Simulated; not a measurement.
# YbS2Rb, PBE: a self-consistent calculation at fixed positions

Program: an electronic-structure code (development build), plane waves with its own PAW datasets. The cell is strained, with displaced atoms. It was generated, and needn't be a real material.

## Input

Lengths are in Å, energies in eV and positions fractional. Keys for the starting density, mixing and convergence are left out.

```yaml
crystal:
  lattice:
    - [1.984325, 3.452951, -0.015056]
    - [-2.068973, 3.501822, -0.085228]
    - [0.161356, -2.428113, 7.565529]
  atoms:
    - { symbol: Yb, position: [0.49558, 0.544683, 0.481961] }
    - { symbol: S, position: [0.254349, 0.217294, 0.681867] }
    - { symbol: S, position: [0.821024, 0.745286, 0.333055] }
    - { symbol: Rb, position: [0.052705, 0.971383, 0.969682] }
kpoints:
  mp_grid: { grid: [5, 5, 3], shift: [0.5, 0.5, 0.0] }
magnetization:
  spin_polarized: true
scf:
  occupations: { method: fermi_dirac, width: 0.0633 }
hamiltonian:
  pseudopotentials: { kind: paw }
  xc: pbe
basis:
  ecutwfc: 420
```

## Result

- Free energy: -18872.1743 eV per cell, -4718.0436 eV per atom (its zero depends on the PAW datasets)
- Energy extrapolated to zero smearing: -18872.1417 eV per cell
- Valence electrons: 45
- k-points at the start of the run: 38
- Spin: collinear
- Total spin moment of the cell: about 0.9 μB

Electrons near each atom are the smooth valence density's integral over a sphere (radii in Å: Yb 1.40, S 1.32, Rb 1.40). The spheres may overlap, only waves up to 11 Å⁻¹ are summed, and the values aren't ionic charges. The spin moments are the program's own, from other spheres that don't overlap.

| Atom | Electrons | Spin moment, μB |
|---|---|---|
| Yb 1 | 22.14 | 0.60 |
| S 2 | 5.37 | 0.11 |
| S 3 | 5.48 | 0.08 |
| Rb 4 | 7.49 | 0.01 |

Long-wave Fourier components of the smooth valence density, as the integral over the cell of the density times exp(-iG·r), in electrons:

| h k l | d, Å | Re | Im |
|---|---|---|---|
| 0 0 1 | 7.526 | -19.4 | -0.80 |
| 0 0 2 | 3.763 | 18.4 | 6.50 |
| 0 1 0 | 3.470 | -11.5 | 5.88 |
| 1 1 -1 | 3.450 | -10.6 | 4.58 |
| 1 0 0 | 3.432 | -11.6 | -2.41 |
| 0 1 -1 | 3.418 | 15.0 | -7.84 |
| 1 0 -1 | 3.298 | 15.3 | -2.64 |
| 1 1 0 | 3.296 | 15.4 | -4.33 |
| 1 1 -2 | 2.998 | 22.4 | -9.74 |
| 1 0 1 | 2.973 | 24.2 | 0.51 |
| 0 1 1 | 2.938 | 24.1 | -0.94 |
| 0 1 -2 | 2.846 | -6.45 | 7.77 |
| 1 0 -2 | 2.729 | -9.38 | 0.23 |
| 1 1 1 | 2.717 | -8.57 | 1.78 |

This state isn't known to be the ground state.
